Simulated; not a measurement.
# Si4O2N4Fe5Dy, r2SCAN: a self-consistent calculation at fixed positions

Program: an electronic-structure code (development build), plane waves with its own PAW datasets. The cell is a stack of two films. It was generated, and needn't be a real material.

## Input

Lengths are in Å, energies in eV and positions fractional. Keys for the starting density, mixing and convergence are left out.

```yaml
crystal:
  lattice:
    - [4.494354, -0.037927, 0.046874]
    - [0.042988, -5.059719, -0.048658]
    - [0.099513, 0.09114, 9.581198]
  atoms:
    - { symbol: Si, position: [0.616554, 0.089351, 0.100045] }
    - { symbol: Si, position: [0.12554, 0.189413, 0.292067] }
    - { symbol: Si, position: [0.632308, 0.019383, 0.457569] }
    - { symbol: Si, position: [0.104018, 0.696745, 0.484892] }
    - { symbol: O, position: [0.635035, 0.772847, 0.037389] }
    - { symbol: O, position: [0.161246, 0.496501, 0.346342] }
    - { symbol: "N", position: [0.288417, 0.153246, 0.111047] }
    - { symbol: "N", position: [0.763077, 0.090132, 0.261065] }
    - { symbol: "N", position: [0.2553, 0.990908, 0.425607] }
    - { symbol: "N", position: [0.749048, 0.71443, 0.512117] }
    - { symbol: Fe, position: [0.93694, 0.306667, 0.636845] }
    - { symbol: Fe, position: [0.988267, 0.827927, 0.785073] }
    - { symbol: Fe, position: [0.478397, 0.547864, 0.720061] }
    - { symbol: Fe, position: [0.445682, 0.081204, 0.701305] }
    - { symbol: Fe, position: [0.460777, 0.810288, 0.903558] }
    - { symbol: Dy, position: [0.942727, 0.33752, 0.910005] }
kpoints:
  mp_grid: { grid: [4, 4, 2], shift: [0.0, 0.0, 0.0] }
magnetization:
  spin_polarized: false
scf:
  occupations: { method: fermi_dirac }
  lower_state_search: standard
hamiltonian:
  pseudopotentials: { kind: paw }
  xc: r2scan
basis:
  ecutwfc: 500
```

## Result

- Free energy: -38269.6258 eV per cell, -2391.8516 eV per atom (its zero depends on the PAW datasets)
- Energy extrapolated to zero smearing: -38269.2682 eV per cell
- Valence electrons: 148
- k-points at the start of the run: 20
- Spin: not polarised

Electrons near each atom are the smooth valence density's integral over a sphere (radii in Å: Si 1.40, O 0.95, N 1.02, Fe 1.40, Dy 1.40). The spheres may overlap, only waves up to 11 Å⁻¹ are summed, and the values aren't ionic charges.

| Atom | Electrons |
|---|---|
| Si 1 | 6.20 |
| Si 2 | 5.60 |
| Si 3 | 4.67 |
| Si 4 | 5.58 |
| O 5 | 6.03 |
| O 6 | 5.95 |
| N 7 | 5.22 |
| N 8 | 5.21 |
| N 9 | 5.33 |
| N 10 | 5.18 |
| Fe 11 | 15.57 |
| Fe 12 | 15.58 |
| Fe 13 | 15.78 |
| Fe 14 | 15.72 |
| Fe 15 | 17.35 |
| Dy 16 | 17.93 |

Long-wave Fourier components of the smooth valence density, as its integral over the cell times exp(-iG·r), in electrons:

| h k l | d, Å | Re | Im |
|---|---|---|---|
| 0 0 1 | 9.578 | 6.07 | 52.8 |
| 0 1 0 | 5.059 | 6.76 | -2.34 |
| 0 0 2 | 4.789 | -18.2 | 8.99 |
| 0 1 -1 | 4.509 | 8.73 | 12.7 |
| 1 0 0 | 4.493 | 0.02 | 1.89 |
| 0 1 1 | 4.438 | -2.54 | 1.65 |
| 1 0 1 | 4.101 | -8.08 | 0.27 |
| 1 0 -1 | 4.035 | -1.16 | 7.39 |
| 0 1 -2 | 3.512 | 16.7 | 5.10 |
| 0 1 2 | 3.445 | -20.9 | 2.65 |
| 1 1 0 | 3.388 | -11.2 | -25.4 |
| 1 -1 0 | 3.331 | -14.0 | 17.1 |
| 1 0 2 | 3.312 | 9.55 | 18.3 |
| 1 0 -2 | 3.243 | -1.20 | -3.93 |

This state isn't known to be the ground state.
